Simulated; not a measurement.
# Bi2O6Al2, PBE with spin-orbit coupling: a self-consistent calculation at fixed positions

Program: an electronic-structure code (development build), plane waves with its own PAW datasets. The cell is strained, with displaced atoms. It was generated, and needn't be a real material.

## Input

Lengths are in Å, energies in eV and positions fractional. Keys for the starting density, mixing and convergence are left out.

```yaml
crystal:
  lattice:
    - [2.625888, 4.877124, 0.210336]
    - [-2.532273, 4.823075, 0.082234]
    - [0.075187, -3.093112, 4.159469]
  atoms:
    - { symbol: Bi, position: [0.995695, 0.978362, 0.98756] }
    - { symbol: Bi, position: [0.493537, 0.511368, 0.503884] }
    - { symbol: O, position: [0.49209, 0.415097, 0.867485] }
    - { symbol: O, position: [0.948488, 0.497774, 0.86716] }
    - { symbol: O, position: [0.439401, 0.954452, 0.894833] }
    - { symbol: O, position: [0.44895, 0.940155, 0.391294] }
    - { symbol: O, position: [0.939922, 0.98779, 0.364172] }
    - { symbol: O, position: [0.9979, 0.432817, 0.355047] }
    - { symbol: Al, position: [0.229084, 0.218636, 0.673257] }
    - { symbol: Al, position: [0.722464, 0.718657, 0.166323] }
kpoints:
  mp_grid: { grid: [4, 4, 4], shift: [0.5, 0.5, 0.5] }
magnetization:
  noncollinear: true
  spin_orbit: true
scf:
  occupations: { method: fermi_dirac, width: 0.0921 }
hamiltonian:
  pseudopotentials: { kind: paw_fr }
  xc: pbe
basis:
  ecutwfc: 420
```

## Result

- Free energy: -29359.8750 eV per cell, -2935.9875 eV per atom (its zero depends on the PAW datasets)
- Energy extrapolated to zero smearing: -29359.8750 eV per cell
- Valence electrons: 72
- k-points at the start of the run: 32
- Spin: spinor wavefunctions, with every site's spin moment under 0.01 μB

Electrons near each atom are the smooth valence density's integral over a sphere (radii in Å: Bi 1.40, O 0.95, Al 1.40). The spheres may overlap, only waves up to 11 Å⁻¹ are summed, and the values aren't ionic charges.

| Atom | Electrons |
|---|---|
| Bi 1 | 12.86 |
| Bi 2 | 12.82 |
| O 3 | 5.77 |
| O 4 | 5.86 |
| O 5 | 5.85 |
| O 6 | 5.85 |
| O 7 | 5.78 |
| O 8 | 5.82 |
| Al 9 | 4.44 |
| Al 10 | 4.02 |

Long-wave Fourier components of the smooth valence density, as its integral over the cell times exp(-iG·r), in electrons:

| h k l | d, Å | Re | Im |
|---|---|---|---|
| 1 1 -1 | 4.435 | 0.31 | 1.86 |
| 1 0 0 | 4.416 | -0.02 | -0.38 |
| 0 0 1 | 4.247 | 0.45 | 0.66 |
| 0 1 0 | 4.238 | 0.51 | 1.06 |
| 1 1 0 | 3.976 | 9.05 | -4.70 |
| 0 1 -1 | 3.708 | 9.71 | 6.56 |
| 1 0 -1 | 3.598 | 10.1 | 7.43 |
| 2 1 -1 | 2.758 | 5.92 | 0.98 |
| 1 2 -1 | 2.714 | 5.77 | -0.17 |
| 1 0 1 | 2.710 | 9.68 | -5.46 |
| 1 1 -2 | 2.588 | 8.61 | 5.26 |
| 0 1 1 | 2.586 | 8.80 | -5.32 |
| 1 -1 0 | 2.576 | 5.25 | -0.50 |
| 2 2 -1 | 2.406 | -0.32 | 2.15 |

This state isn't known to be the ground state.
